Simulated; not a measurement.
# Cu4Mg2, a composed functional: a self-consistent calculation at fixed positions

Program: an electronic-structure code (development build), plane waves with its own PAW datasets. The cell is a slab in vacuum. It was generated, and needn't be a real material.

## Input

Lengths are in Å, energies in eV and positions fractional. Keys for the starting density, mixing and convergence are left out.

```yaml
crystal:
  lattice:
    - [4.918673, 0.0, 0.0]
    - [-2.363846, -4.216449, 0.0]
    - [0.0, 0.0, 19.92221077]
  atoms:
    - { symbol: Cu, position: [0.572209, 0.881863, 0.57334053] }
    - { symbol: Cu, position: [0.266806, 0.732559, 0.46372418] }
    - { symbol: Cu, position: [0.085093, 0.936563, 0.55478789] }
    - { symbol: Cu, position: [0.11296, 0.370282, 0.54482632] }
    - { symbol: Mg, position: [0.972017, 0.104394, 0.42665948] }
    - { symbol: Mg, position: [0.587512, 0.455726, 0.4967659] }
kpoints:
  mp_grid: { grid: [4, 4, 1], shift: [0.5, 0.0, 0.0] }
magnetization:
  spin_polarized: false
scf:
  occupations: { method: fermi_dirac }
  lower_state_search: "off"
hamiltonian:
  pseudopotentials: { kind: paw }
  xc:
    exchange: { pbe: { weight: 1.0, kappa: 0.681, mu: 0.227 } }
    correlation: pbe
efield:
  axis: 3
  dipole_correction: true
basis:
  ecutwfc: 420
```

## Result

- Free energy: -30349.7608 eV per cell, -5058.2935 eV per atom (its zero depends on the PAW datasets)
- Energy extrapolated to zero smearing: -30349.7203 eV per cell
- Valence electrons: 96
- k-points at the start of the run: 8
- Spin: not polarised

Electrons near each atom are the smooth valence density's integral over a sphere (radii in Å: Cu 1.40, Mg 1.40). The spheres may overlap, only waves up to 11 Å⁻¹ are summed, and the values aren't ionic charges.

| Atom | Electrons |
|---|---|
| Cu 1 | 18.47 |
| Cu 2 | 18.61 |
| Cu 3 | 18.85 |
| Cu 4 | 19.02 |
| Mg 5 | 8.83 |
| Mg 6 | 9.10 |

Long-wave Fourier components of the smooth valence density, as its integral over the cell times exp(-iG·r), in electrons:

| h k l | d, Å | Re | Im |
|---|---|---|---|
| 0 0 1 | 19.922 | -89.9 | 11.2 |
| 0 0 2 | 9.961 | 73.0 | -20.2 |
| 0 0 3 | 6.641 | -49.0 | 25.5 |
| 0 0 4 | 4.981 | 22.9 | -26.2 |
| 1 0 0 | 4.290 | 11.1 | -22.8 |
| 0 1 0 | 4.216 | 12.7 | 14.8 |
| 1 -1 0 | 4.207 | -2.12 | 22.0 |
| 1 0 1 | 4.194 | -11.0 | 20.9 |
| 1 0 -1 | 4.194 | -10.1 | 23.4 |
| 0 1 1 | 4.125 | -12.5 | -8.63 |
| 0 1 -1 | 4.125 | -8.14 | -18.8 |
| 1 -1 1 | 4.116 | -1.42 | -18.1 |
| 1 -1 -1 | 4.116 | 5.77 | -21.4 |
| 0 0 5 | 3.984 | 1.09 | 22.6 |

This state isn't known to be the ground state.
